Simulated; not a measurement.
# N4Bi2ScK, LDA: a self-consistent calculation at fixed positions

Program: an electronic-structure code (development build), plane waves with its own PAW datasets. The cell is a crystal's, with a point defect. It was generated, and needn't be a real material.

## Input

Lengths are in Å, energies in eV and positions fractional. Keys for the starting density, mixing and convergence are left out.

```yaml
crystal:
  lattice:
    - [3.848604, 3.801506, -0.088894]
    - [3.819476, -3.772644, -0.009408]
    - [3.409434, 0.061894, -4.535424]
  atoms:
    - { symbol: "N", position: [0.526489, 0.890258, 0.734151] }
    - { symbol: "N", position: [0.0953, 0.445124, 0.796734] }
    - { symbol: "N", position: [0.412491, 0.078318, 0.289936] }
    - { symbol: "N", position: [0.890923, 0.511179, 0.229436] }
    - { symbol: Bi, position: [0.127294, 0.862942, 0.748847] }
    - { symbol: Bi, position: [0.837881, 0.163134, 0.264493] }
    - { symbol: Sc, position: [0.603902, 0.392871, 0.757152] }
    - { symbol: K, position: [0.39999, 0.625364, 0.262615] }
kpoints:
  mp_grid: { grid: [4, 4, 4], shift: [0.5, 0.0, 0.5] }
magnetization:
  spin_polarized: false
scf:
  occupations: { method: fermi_dirac }
  lower_state_search: "off"
hamiltonian:
  pseudopotentials: { kind: paw }
  xc: lda
total_charge: 1
basis:
  ecutwfc: 420
```

## Result

- Free energy: -29256.2210 eV per cell, -3657.0276 eV per atom (its zero depends on the PAW datasets)
- Energy extrapolated to zero smearing: -29256.1364 eV per cell
- Valence electrons: 69
- k-points at the start of the run: 32
- Spin: not polarised

Electrons near each atom are the smooth valence density's integral over a sphere (radii in Å: N 1.02, Bi 1.40, Sc 1.40, K 1.40). The spheres may overlap, only waves up to 11 Å⁻¹ are summed, and the values aren't ionic charges.

| Atom | Electrons |
|---|---|
| N 1 | 4.67 |
| N 2 | 4.68 |
| N 3 | 4.68 |
| N 4 | 4.97 |
| Bi 5 | 13.05 |
| Bi 6 | 13.39 |
| Sc 7 | 9.14 |
| K 8 | 8.04 |

Long-wave Fourier components of the smooth valence density, as its integral over the cell times exp(-iG·r), in electrons:

| h k l | d, Å | Re | Im |
|---|---|---|---|
| 0 1 0 | 4.752 | 0.42 | -1.78 |
| 1 0 0 | 4.721 | 0.34 | 1.18 |
| 1 0 1 | 4.546 | 12.6 | 0.27 |
| 0 0 1 | 4.491 | -0.91 | 1.24 |
| 0 1 1 | 4.459 | -13.9 | 0.02 |
| 1 1 1 | 3.821 | -4.56 | 1.75 |
| 1 -1 0 | 3.786 | -12.3 | -2.06 |
| 1 1 0 | 3.035 | 14.4 | -3.27 |
| 1 -1 1 | 2.926 | 15.0 | 3.29 |
| 1 -1 -1 | 2.865 | -14.5 | -3.78 |
| 1 1 2 | 2.800 | -15.3 | 3.52 |
| 2 0 1 | 2.703 | 32.6 | 2.96 |
| 0 1 -1 | 2.697 | 4.19 | 0.19 |
| 0 2 1 | 2.677 | -29.7 | 3.42 |

This state isn't known to be the ground state.
